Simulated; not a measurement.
# Mn2C2O6, PBE: a self-consistent calculation at fixed positions

Program: an electronic-structure code (development build), plane waves with its own PAW datasets. The cell is strained, with displaced atoms. It was generated, and needn't be a real material.

## Input

Lengths are in Å, energies in eV and positions fractional. Keys for the starting density, mixing and convergence are left out.

```yaml
crystal:
  lattice:
    - [4.877137, 0.001892, 0.001744]
    - [-2.43693, 4.226277, -0.002312]
    - [0.000813, -2.819961, 5.33139]
  atoms:
    - { symbol: Mn, position: [0.984919, 0.006369, 0.019534] }
    - { symbol: Mn, position: [0.476063, 0.989985, 0.468353] }
    - { symbol: C, position: [0.236084, 0.504042, 0.756784] }
    - { symbol: C, position: [0.756865, 0.516426, 0.259556] }
    - { symbol: O, position: [0.521467, 0.508272, 0.743384] }
    - { symbol: O, position: [0.269086, 0.789489, 0.753164] }
    - { symbol: O, position: [0.971553, 0.235733, 0.750871] }
    - { symbol: O, position: [0.488544, 0.498918, 0.250682] }
    - { symbol: O, position: [0.747458, 0.243361, 0.23252] }
    - { symbol: O, position: [0.036605, 0.753076, 0.255683] }
kpoints:
  mp_grid: { grid: [5, 5, 4], shift: [0.5, 0.5, 0.5] }
magnetization:
  spin_polarized: false
scf:
  occupations: { method: fermi_dirac }
  lower_state_search: "off"
hamiltonian:
  pseudopotentials: { kind: paw }
  xc: pbe
basis:
  ecutwfc: 420
```

## Result

- Free energy: -11696.8842 eV per cell, -1169.6884 eV per atom (its zero depends on the PAW datasets)
- Energy extrapolated to zero smearing: -11696.6509 eV per cell
- Valence electrons: 74
- k-points at the start of the run: 50
- Spin: not polarised

Electrons near each atom are the smooth valence density's integral over a sphere (radii in Å: Mn 1.40, C 1.06, O 0.95). The spheres may overlap, only waves up to 11 Å⁻¹ are summed, and the values aren't ionic charges.

| Atom | Electrons |
|---|---|
| Mn 1 | 13.98 |
| Mn 2 | 14.13 |
| C 3 | 5.44 |
| C 4 | 6.18 |
| O 5 | 5.78 |
| O 6 | 5.83 |
| O 7 | 5.89 |
| O 8 | 5.94 |
| O 9 | 6.00 |
| O 10 | 5.96 |

Long-wave Fourier components of the smooth valence density, as its integral over the cell times exp(-iG·r), in electrons:

| h k l | d, Å | Re | Im |
|---|---|---|---|
| 0 0 1 | 5.330 | 0.40 | -4.06 |
| 0 1 -1 | 4.088 | 0.36 | 0.51 |
| 1 0 0 | 4.086 | -0.47 | -0.55 |
| 1 -1 0 | 4.082 | -1.71 | 0.01 |
| 0 1 0 | 3.736 | 10.2 | 0.67 |
| 1 0 -1 | 3.736 | 11.1 | 2.49 |
| 1 -1 1 | 3.736 | 8.58 | 4.05 |
| 0 1 -2 | 2.906 | 31.6 | -1.62 |
| 1 0 1 | 2.905 | 29.5 | 3.15 |
| 1 -1 -1 | 2.902 | 30.1 | 1.63 |
| 0 0 2 | 2.665 | -9.67 | 1.08 |
| 1 -1 2 | 2.551 | 2.53 | -4.66 |
| 1 0 -2 | 2.550 | -0.90 | 4.79 |
| 0 1 1 | 2.550 | 0.47 | -3.43 |

This state isn't known to be the ground state.
